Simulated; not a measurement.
# Cl4Au4Hg6, a composed functional: a self-consistent calculation at fixed positions

Program: an electronic-structure code (development build), plane waves with its own PAW datasets. The cell is a known structure type with other elements put in, then strained and with its atoms displaced. It was generated, and needn't be a real material.

## Input

Lengths are in Å, energies in eV and positions fractional. Keys for the starting density, mixing and convergence are left out.

```yaml
crystal:
  lattice:
    - [-4.141044, 4.277969, 4.244838]
    - [4.182811, -4.30815, 4.316786]
    - [4.218011, 4.385117, -4.275019]
  atoms:
    - { symbol: Cl, position: [0.077183, 0.016864, 0.034483] }
    - { symbol: Cl, position: [0.449411, 0.966535, 0.425911] }
    - { symbol: Cl, position: [0.496776, 0.506895, 0.011513] }
    - { symbol: Cl, position: [0.993877, 0.447549, 0.496244] }
    - { symbol: Au, position: [0.595217, 0.598903, 0.581476] }
    - { symbol: Au, position: [0.517995, 0.985084, 0.897173] }
    - { symbol: Au, position: [0.95723, 0.532163, 0.01684] }
    - { symbol: Au, position: [0.046734, 0.937654, 0.512576] }
    - { symbol: Hg, position: [0.288233, 0.600661, 0.341884] }
    - { symbol: Hg, position: [0.780554, 0.94873, 0.16373] }
    - { symbol: Hg, position: [0.28392, 0.280708, 0.602839] }
    - { symbol: Hg, position: [0.151494, 0.769209, 0.9548] }
    - { symbol: Hg, position: [0.520811, 0.326233, 0.244752] }
    - { symbol: Hg, position: [0.897744, 0.173677, 0.727474] }
kpoints:
  mp_grid: { grid: [3, 3, 3], shift: [0.5, 0.0, 0.0] }
magnetization:
  spin_polarized: false
scf:
  occupations: { method: fermi_dirac }
  lower_state_search: "off"
hamiltonian:
  pseudopotentials: { kind: paw }
  xc: { exchange: r2scan, correlation: pbesol }
basis:
  ecutwfc: 500
```

## Result

- Free energy: -140100.4203 eV per cell, -10007.1729 eV per atom (its zero depends on the PAW datasets)
- Energy extrapolated to zero smearing: -140100.3357 eV per cell
- Valence electrons: 224
- k-points at the start of the run: 14
- Spin: not polarised

Electrons near each atom are the smooth valence density's integral over a sphere (radii in Å: Cl 1.28, Au 1.40, Hg 1.40). The spheres may overlap, only waves up to 11 Å⁻¹ are summed, and the values aren't ionic charges.

| Atom | Electrons |
|---|---|
| Cl 1 | 6.71 |
| Cl 2 | 6.35 |
| Cl 3 | 6.31 |
| Cl 4 | 6.22 |
| Au 5 | 18.09 |
| Au 6 | 17.85 |
| Au 7 | 18.32 |
| Au 8 | 18.05 |
| Hg 9 | 18.86 |
| Hg 10 | 18.67 |
| Hg 11 | 18.87 |
| Hg 12 | 19.37 |
| Hg 13 | 18.77 |
| Hg 14 | 18.66 |

Long-wave Fourier components of the smooth valence density, as its integral over the cell times exp(-iG·r), in electrons:

| h k l | d, Å | Re | Im |
|---|---|---|---|
| 0 1 -1 | 6.111 | -0.02 | 4.35 |
| 0 0 1 | 6.085 | -0.46 | -1.18 |
| 1 0 0 | 6.067 | 3.55 | -12.0 |
| 0 1 0 | 6.026 | 3.54 | 4.77 |
| 1 -1 0 | 5.976 | 7.82 | 5.22 |
| 1 0 -1 | 5.966 | 10.9 | 0.82 |
| 1 -1 1 | 4.331 | -52.0 | -12.4 |
| 1 1 -1 | 4.281 | -52.9 | 28.3 |
| 1 -1 -1 | 4.200 | -40.2 | -9.32 |
| 0 1 -2 | 3.535 | 17.5 | 33.2 |
| 1 0 1 | 3.530 | 9.72 | 28.2 |
| 1 1 0 | 3.505 | 20.4 | 22.6 |
| 1 -2 1 | 3.504 | -3.92 | -21.4 |
| 0 2 -1 | 3.500 | -6.35 | 23.9 |

This state isn't known to be the ground state.
